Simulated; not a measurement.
# Zn4Ca2In4, r2SCAN: a self-consistent calculation at fixed positions

Program: an electronic-structure code (development build), plane waves with its own PAW datasets. The cell is disordered. It was generated, and needn't be a real material.

## Input

Lengths are in Å, energies in eV and positions fractional. Keys for the starting density, mixing and convergence are left out.

```yaml
crystal:
  lattice:
    - [6.056956, -0.434796, -0.03495]
    - [0.614766, 5.663701, -1.686196]
    - [1.028695, -0.304013, 7.481383]
  atoms:
    - { symbol: Zn, position: [0.900733, 0.980473, 0.907521] }
    - { symbol: Zn, position: [0.119729, 0.549582, 0.868114] }
    - { symbol: Zn, position: [0.166658, 0.746864, 0.233115] }
    - { symbol: Zn, position: [0.349352, 0.552079, 0.465244] }
    - { symbol: Ca, position: [0.584904, 0.049501, 0.296048] }
    - { symbol: Ca, position: [0.653584, 0.535359, 0.752196] }
    - { symbol: In, position: [0.122169, 0.09777, 0.593116] }
    - { symbol: In, position: [0.712135, 0.489993, 0.154078] }
    - { symbol: In, position: [0.447184, 0.136493, 0.916098] }
    - { symbol: In, position: [0.084565, 0.225496, 0.243909] }
kpoints:
  mp_grid: { grid: [3, 3, 3], shift: [0.5, 0.5, 0.5] }
magnetization:
  spin_polarized: false
scf:
  occupations: { method: fermi_dirac, width: 0.033 }
  lower_state_search: "off"
hamiltonian:
  pseudopotentials: { kind: paw }
  xc: r2scan
basis:
  ecutwfc: 500
```

## Result

- Free energy: -39393.6982 eV per cell, -3939.3698 eV per atom (its zero depends on the PAW datasets)
- Energy extrapolated to zero smearing: -39393.6905 eV per cell
- Valence electrons: 120
- k-points at the start of the run: 14
- Spin: not polarised

Electrons near each atom are the smooth valence density's integral over a sphere (radii in Å: Zn 1.40, Ca 1.40, In 1.40). The spheres may overlap, only waves up to 11 Å⁻¹ are summed, and the values aren't ionic charges.

| Atom | Electrons |
|---|---|
| Zn 1 | 11.12 |
| Zn 2 | 11.08 |
| Zn 3 | 11.10 |
| Zn 4 | 11.10 |
| Ca 5 | 8.43 |
| Ca 6 | 8.38 |
| In 7 | 11.39 |
| In 8 | 11.48 |
| In 9 | 11.43 |
| In 10 | 11.50 |

Long-wave Fourier components of the smooth valence density, as its integral over the cell times exp(-iG·r), in electrons:

| h k l | d, Å | Re | Im |
|---|---|---|---|
| 0 0 1 | 7.114 | 12.2 | -7.73 |
| 1 0 0 | 5.999 | 8.42 | -14.5 |
| 0 1 0 | 5.639 | -3.27 | -7.93 |
| 0 1 -1 | 5.300 | 1.82 | -2.18 |
| 1 0 1 | 4.972 | 2.00 | 15.8 |
| 1 1 0 | 4.287 | 9.70 | 2.04 |
| 1 0 -1 | 4.278 | 7.42 | 13.7 |
| 1 -1 1 | 4.045 | -7.51 | -1.12 |
| 1 -1 0 | 3.951 | 5.78 | -1.78 |
| 1 1 -1 | 3.903 | -3.85 | 15.5 |
| 0 1 1 | 3.869 | 3.28 | 0.67 |
| 0 0 2 | 3.557 | -13.5 | 14.0 |
| 0 1 -2 | 3.552 | 7.19 | -7.63 |
| 1 1 1 | 3.478 | -14.5 | 5.83 |

This state isn't known to be the ground state.
